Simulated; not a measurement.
# I2Cu2, a composed functional: a self-consistent calculation at fixed positions

Program: an electronic-structure code (development build), plane waves with its own PAW datasets. The cell is a crystal's, with a point defect. It was generated, and needn't be a real material.

## Input

Lengths are in Å, energies in eV and positions fractional. Keys for the starting density, mixing and convergence are left out.

```yaml
crystal:
  lattice:
    - [-2.875567, 0.036373, 2.953112]
    - [3.002023, -0.016647, 3.079569]
    - [-0.05302, 6.153619, 0.019726]
  atoms:
    - { symbol: I, position: [0.029914, 0.065083, 0.999925] }
    - { symbol: Cu, position: [0.487719, 0.444293, 0.520379] }
    - { symbol: I, position: [0.986596, 0.473298, 0.244539] }
    - { symbol: Cu, position: [0.485657, 0.928846, 0.759327] }
kpoints:
  mp_grid: { grid: [5, 4, 3], shift: [0.5, 0.5, 0.0] }
magnetization:
  spin_polarized: false
scf:
  occupations: { method: fermi_dirac }
  lower_state_search: "off"
hamiltonian:
  pseudopotentials: { kind: paw }
  xc:
    exchange: { pbe: { weight: 1.0, kappa: 0.674, mu: 0.2703 } }
    correlation: lyp
basis:
  ecutwfc: 420
```

## Result

- Free energy: -28380.0193 eV per cell, -7095.0048 eV per atom (its zero depends on the PAW datasets)
- Energy extrapolated to zero smearing: -28380.0063 eV per cell
- Valence electrons: 72
- k-points at the start of the run: 30
- Spin: not polarised

Electrons near each atom are the smooth valence density's integral over a sphere (radii in Å: I 1.40, Cu 1.40). The spheres may overlap, only waves up to 11 Å⁻¹ are summed, and the values aren't ionic charges.

| Atom | Electrons |
|---|---|
| I 1 | 15.46 |
| Cu 2 | 18.34 |
| I 3 | 15.45 |
| Cu 4 | 18.45 |

Long-wave Fourier components of the smooth valence density, as its integral over the cell times exp(-iG·r), in electrons:

| h k l | d, Å | Re | Im |
|---|---|---|---|
| 0 0 1 | 6.153 | -1.43 | 5.37 |
| 0 1 0 | 4.299 | -1.53 | -5.72 |
| 1 0 0 | 4.120 | -7.81 | -4.03 |
| 0 1 -1 | 3.538 | 33.4 | -22.3 |
| 0 1 1 | 3.511 | 17.4 | 24.4 |
| 1 0 1 | 3.451 | 28.3 | -29.5 |
| 1 0 -1 | 3.396 | 23.1 | 27.3 |
| 0 0 2 | 3.076 | -0.37 | -2.81 |
| 1 1 0 | 3.014 | -0.66 | -9.78 |
| 1 -1 0 | 2.937 | 0.17 | 4.22 |
| 1 1 1 | 2.714 | -1.86 | -12.7 |
| 1 1 -1 | 2.699 | -10.0 | -9.91 |
| 1 -1 1 | 2.669 | -8.95 | 3.78 |
| 1 -1 -1 | 2.632 | -1.83 | 8.07 |

This state isn't known to be the ground state.
